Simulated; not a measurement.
# Co2Al3Sm, r2SCAN: a self-consistent calculation at fixed positions

Program: an electronic-structure code (development build), plane waves with its own PAW datasets. The cell is a known structure type with other elements put in, at an estimated volume. It was generated, and needn't be a real material.

## Input

Lengths are in Å, energies in eV and positions fractional. Keys for the starting density, mixing and convergence are left out.

```yaml
crystal:
  lattice:
    - [2.827551, 4.897461, 0.0]
    - [-2.827551, 4.897461, 0.0]
    - [0.0, 0.0, 4.594199]
  atoms:
    - { symbol: Co, position: [0.3333, 0.3334, 0.0] }
    - { symbol: Co, position: [0.6666, 0.6667, 0.0] }
    - { symbol: Al, position: [0.5, 0.5, 0.5] }
    - { symbol: Al, position: [0.5, 0.0, 0.5] }
    - { symbol: Al, position: [0.0, 0.5, 0.5] }
    - { symbol: Sm, position: [0.0, 0.0, 0.0] }
kpoints:
  mp_grid: { grid: [4, 4, 4], shift: [0.0, 0.0, 0.0] }
magnetization:
  spin_polarized: false
scf:
  occupations: { method: fermi_dirac, width: 0.0196 }
  lower_state_search: standard
hamiltonian:
  pseudopotentials: { kind: paw }
  xc: r2scan
basis:
  ecutwfc: 500
```

## Result

- Free energy: -20136.6998 eV per cell, -3356.1166 eV per atom (its zero depends on the PAW datasets)
- Energy extrapolated to zero smearing: -20136.6900 eV per cell
- Valence electrons: 59
- k-points at the start of the run: 36 (the crystal's symmetry wasn't imposed)
- Spin: not polarised

Electrons near each atom are the smooth valence density's integral over a sphere (radii in Å: Co 1.39, Al 1.40, Sm 1.40). The spheres may overlap, only waves up to 11 Å⁻¹ are summed, and the values aren't ionic charges.

| Atom | Electrons |
|---|---|
| Co 1 | 16.25 |
| Co 2 | 16.25 |
| Al 3 | 1.92 |
| Al 4 | 1.92 |
| Al 5 | 1.92 |
| Sm 6 | 13.56 |

Long-wave Fourier components of the smooth valence density, as its integral over the cell times exp(-iG·r), in electrons:

| h k l | d, Å | Re | Im |
|---|---|---|---|
| 0 1 0 | 4.897 | -4.58 | 0.00 |
| 1 0 0 | 4.897 | -4.58 | 0.00 |
| 1 1 0 | 4.897 | -4.57 | 0.00 |
| 0 0 1 | 4.594 | 37.1 | 0.00 |
| 0 1 1 | 3.351 | -2.99 | 0.00 |
| 0 1 -1 | 3.351 | -3.00 | 0.00 |
| 1 0 1 | 3.351 | -2.99 | 0.00 |
| 1 0 -1 | 3.351 | -3.00 | 0.00 |
| 1 1 1 | 3.351 | -2.99 | 0.00 |
| 1 1 -1 | 3.351 | -2.99 | 0.00 |
| 1 -1 0 | 2.828 | 32.2 | 0.02 |
| 1 2 0 | 2.828 | 32.2 | -0.01 |
| 2 1 0 | 2.828 | 32.2 | 0.01 |
| 0 2 0 | 2.449 | -4.05 | 0.01 |

This state isn't known to be the ground state.
